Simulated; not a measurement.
# Sr2ZnN2, PBEsol: a self-consistent calculation at fixed positions

Program: an electronic-structure code (development build), plane waves with its own PAW datasets. The cell is a known structure type with other elements put in, then strained and with its atoms displaced. It was generated, and needn't be a real material.

## Input

Lengths are in Å, energies in eV and positions fractional. Keys for the starting density, mixing and convergence are left out.

```yaml
crystal:
  lattice:
    - [-0.004604, 4.111224, -0.022556]
    - [4.044571, -0.004604, 0.07393]
    - [1.903755, 2.08877, -6.319935]
  atoms:
    - { symbol: Sr, position: [0.300037, 0.297777, 0.352316] }
    - { symbol: Sr, position: [0.634092, 0.700564, 0.694559] }
    - { symbol: Zn, position: [0.984981, 0.011558, 0.964855] }
    - { symbol: "N", position: [0.146774, 0.159092, 0.724538] }
    - { symbol: "N", position: [0.788966, 0.896185, 0.263433] }
kpoints:
  mp_grid: { grid: [5, 5, 3], shift: [0.5, 0.5, 0.0] }
magnetization:
  spin_polarized: false
scf:
  occupations: { method: fermi_dirac }
  lower_state_search: "off"
hamiltonian:
  pseudopotentials: { kind: paw }
  xc: pbesol
basis:
  ecutwfc: 420
```

## Result

- Free energy: -11023.4892 eV per cell, -2204.6978 eV per atom (its zero depends on the PAW datasets)
- Energy extrapolated to zero smearing: -11023.4888 eV per cell
- Valence electrons: 42
- k-points at the start of the run: 38
- Spin: not polarised

Electrons near each atom are the smooth valence density's integral over a sphere (radii in Å: Sr 1.40, Zn 1.40, N 1.02). The spheres may overlap, only waves up to 11 Å⁻¹ are summed, and the values aren't ionic charges.

| Atom | Electrons |
|---|---|
| Sr 1 | 8.12 |
| Sr 2 | 8.03 |
| Zn 3 | 12.70 |
| N 4 | 5.06 |
| N 5 | 4.62 |

Long-wave Fourier components of the smooth valence density, as the integral over the cell of the density times exp(-iG·r), in electrons:

| h k l | d, Å | Re | Im |
|---|---|---|---|
| 0 0 1 | 6.342 | 1.81 | 3.34 |
| 1 0 1 | 3.924 | 9.63 | 4.31 |
| 1 0 0 | 3.898 | 7.15 | 0.34 |
| 0 1 0 | 3.893 | 11.5 | -1.73 |
| 0 1 1 | 3.812 | 6.51 | 1.88 |
| 0 0 2 | 3.171 | -4.75 | 4.73 |
| 0 1 -1 | 2.977 | 11.4 | 0.12 |
| 1 0 2 | 2.964 | 12.0 | 2.28 |
| 1 0 -1 | 2.931 | 10.3 | 1.03 |
| 1 -1 0 | 2.885 | 22.5 | 5.41 |
| 1 1 1 | 2.880 | 22.9 | 2.94 |
| 0 1 2 | 2.870 | 10.2 | 1.11 |
| 1 -1 1 | 2.660 | 2.88 | 3.15 |
| 1 1 0 | 2.640 | 0.16 | -1.13 |

This state isn't known to be the ground state.
